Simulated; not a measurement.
# Sb2Se2I2, r2SCAN0: a self-consistent calculation at fixed positions

Program: an electronic-structure code (development build), plane waves with its own PAW datasets. The cell is a known structure type with other elements put in, then strained and with its atoms displaced. It was generated, and needn't be a real material.

## Input

Lengths are in Å, energies in eV and positions fractional. Keys for the starting density, mixing and convergence are left out.

```yaml
crystal:
  lattice:
    - [7.447643, -0.165914, 0.047606]
    - [0.296492, 6.021138, 3.676105]
    - [-1.112131, -0.924381, 3.549921]
  atoms:
    - { symbol: Sb, position: [0.811021, 0.521855, 0.637576] }
    - { symbol: Sb, position: [0.274875, 0.485135, 0.404891] }
    - { symbol: Se, position: [0.129368, 0.237546, 0.946469] }
    - { symbol: Se, position: [0.916135, 0.704457, 0.984903] }
    - { symbol: I, position: [0.603489, 0.206475, 0.114011] }
    - { symbol: I, position: [0.372812, 0.792606, 0.827929] }
kpoints:
  mp_grid: { grid: [2, 2, 3], shift: [0, 0, 0] }
magnetization:
  spin_polarized: false
scf:
  occupations: { method: fermi_dirac }
hamiltonian:
  pseudopotentials: { kind: paw }
  xc: r2scan0
basis:
  ecutwfc: 500
```

## Result

The hybrid ran on the mesh above. Its free energy and density were then corrected to a 3×3×5 mesh, by adding the change that an r2SCAN run showed between the two meshes.

- Free energy: -39008.2675 eV per cell, -6501.3779 eV per atom (its zero depends on the PAW datasets)
- Valence electrons: 96
- k-points at the start of the run: 8
- Spin: not polarised

Electrons near each atom are the smooth valence density's integral over a sphere (radii in Å: Sb 1.40, Se 1.40, I 1.40). The spheres may overlap, only waves up to 11 Å⁻¹ are summed, and the values aren't ionic charges.

| Atom | Electrons |
|---|---|
| Sb 1 | 13.33 |
| Sb 2 | 12.81 |
| Se 3 | 14.91 |
| Se 4 | 15.46 |
| I 5 | 15.08 |
| I 6 | 15.12 |

Long-wave Fourier components of the smooth valence density, as the integral over the cell of the density times exp(-iG·r), in electrons:

| h k l | d, Å | Re | Im |
|---|---|---|---|
| 1 0 0 | 7.112 | 2.98 | -5.75 |
| 0 1 0 | 6.770 | -20.9 | -0.05 |
| 1 1 0 | 5.192 | -12.2 | 1.70 |
| 1 -1 0 | 4.659 | -8.78 | -6.23 |
| 1 0 -1 | 3.618 | 4.58 | -5.13 |
| 0 1 1 | 3.572 | 0.02 | -4.31 |
| 1 -1 -1 | 3.558 | -2.35 | -5.97 |
| 2 0 0 | 3.556 | -8.56 | 8.74 |
| 0 0 1 | 3.531 | 22.7 | 9.70 |
| 0 2 0 | 3.385 | -21.7 | -9.07 |
| 2 1 0 | 3.298 | -27.7 | -10.2 |
| 1 2 0 | 3.193 | 12.8 | -3.30 |
| 2 -1 0 | 3.017 | 53.6 | -15.0 |
| 2 0 -1 | 2.987 | 33.4 | -7.72 |

This state isn't known to be the ground state.
